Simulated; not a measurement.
# Cu2Ir4S8, RPBE: a self-consistent calculation at fixed positions

Program: an electronic-structure code (development build), plane waves with its own PAW datasets. The cell is a slab in vacuum. It was generated, and needn't be a real material.

## Input

Lengths are in Å, energies in eV and positions fractional. Keys for the starting density, mixing and convergence are left out.

```yaml
crystal:
  lattice:
    - [6.932004, 0.0, 0.0]
    - [2.903023, -14.791228, 0.0]
    - [0.0, 0.0, 9.589407]
  atoms:
    - { symbol: Cu, position: [0.229376, 0.274365, 0.176673] }
    - { symbol: Cu, position: [0.649222, 0.425367, 0.13282] }
    - { symbol: Ir, position: [0.786047, 0.155752, 0.014052] }
    - { symbol: Ir, position: [0.292633, 0.657263, 0.016918] }
    - { symbol: Ir, position: [0.79931, 0.671205, 0.014692] }
    - { symbol: Ir, position: [0.428444, 0.845924, 0.134627] }
    - { symbol: S, position: [0.374018, 0.511794, 0.079114] }
    - { symbol: S, position: [0.835039, 0.00828, 0.121743] }
    - { symbol: S, position: [0.368403, 0.997398, 0.088662] }
    - { symbol: S, position: [0.962969, 0.197762, 0.20559] }
    - { symbol: S, position: [0.544655, 0.186831, 0.198195] }
    - { symbol: S, position: [0.890764, 0.516612, 0.048863] }
    - { symbol: S, position: [0.524494, 0.69456, 0.173101] }
    - { symbol: S, position: [0.014462, 0.675578, 0.172058] }
kpoints:
  mp_grid: { grid: [3, 2, 1], shift: [0.0, 0.5, 0.0] }
magnetization:
  spin_polarized: false
scf:
  occupations: { method: gaussian, width: 0.0465 }
  lower_state_search: "off"
hamiltonian:
  pseudopotentials: { kind: paw }
  xc: rpbe
basis:
  ecutwfc: 420
```

## Result

- Free energy: -68286.6794 eV per cell, -4877.6200 eV per atom (its zero depends on the PAW datasets)
- Energy extrapolated to zero smearing: -68286.6601 eV per cell
- Valence electrons: 154
- k-points at the start of the run: 3
- Spin: not polarised

Electrons near each atom are the smooth valence density's integral over a sphere (radii in Å: Cu 1.40, Ir 1.40, S 1.32). The spheres may overlap, only waves up to 11 Å⁻¹ are summed, and the values aren't ionic charges.

| Atom | Electrons |
|---|---|
| Cu 1 | 18.15 |
| Cu 2 | 18.21 |
| Ir 3 | 15.69 |
| Ir 4 | 15.83 |
| Ir 5 | 15.96 |
| Ir 6 | 15.70 |
| S 7 | 5.36 |
| S 8 | 4.95 |
| S 9 | 5.05 |
| S 10 | 5.14 |
| S 11 | 5.10 |
| S 12 | 5.17 |
| S 13 | 5.46 |
| S 14 | 5.41 |

Long-wave Fourier components of the smooth valence density, as its integral over the cell times exp(-iG·r), in electrons:

| h k l | d, Å | Re | Im |
|---|---|---|---|
| 0 1 0 | 14.791 | -18.2 | 2.01 |
| 0 0 1 | 9.589 | 106 | -78.1 |
| 0 1 1 | 8.046 | -27.4 | 17.5 |
| 0 1 -1 | 8.046 | -4.02 | 4.92 |
| 0 2 0 | 7.396 | -26.1 | -23.4 |
| 1 0 0 | 6.802 | -18.3 | 7.72 |
| 1 1 0 | 6.688 | 9.53 | -13.8 |
| 0 2 1 | 5.856 | -3.59 | -8.58 |
| 0 2 -1 | 5.856 | -19.9 | -40.9 |
| 1 -1 0 | 5.772 | -6.55 | 8.01 |
| 1 2 0 | 5.569 | 7.86 | -6.04 |
| 1 0 1 | 5.548 | -17.0 | 27.2 |
| 1 0 -1 | 5.548 | -5.43 | -3.38 |
| 1 1 1 | 5.486 | -0.77 | -4.72 |

This state isn't known to be the ground state.
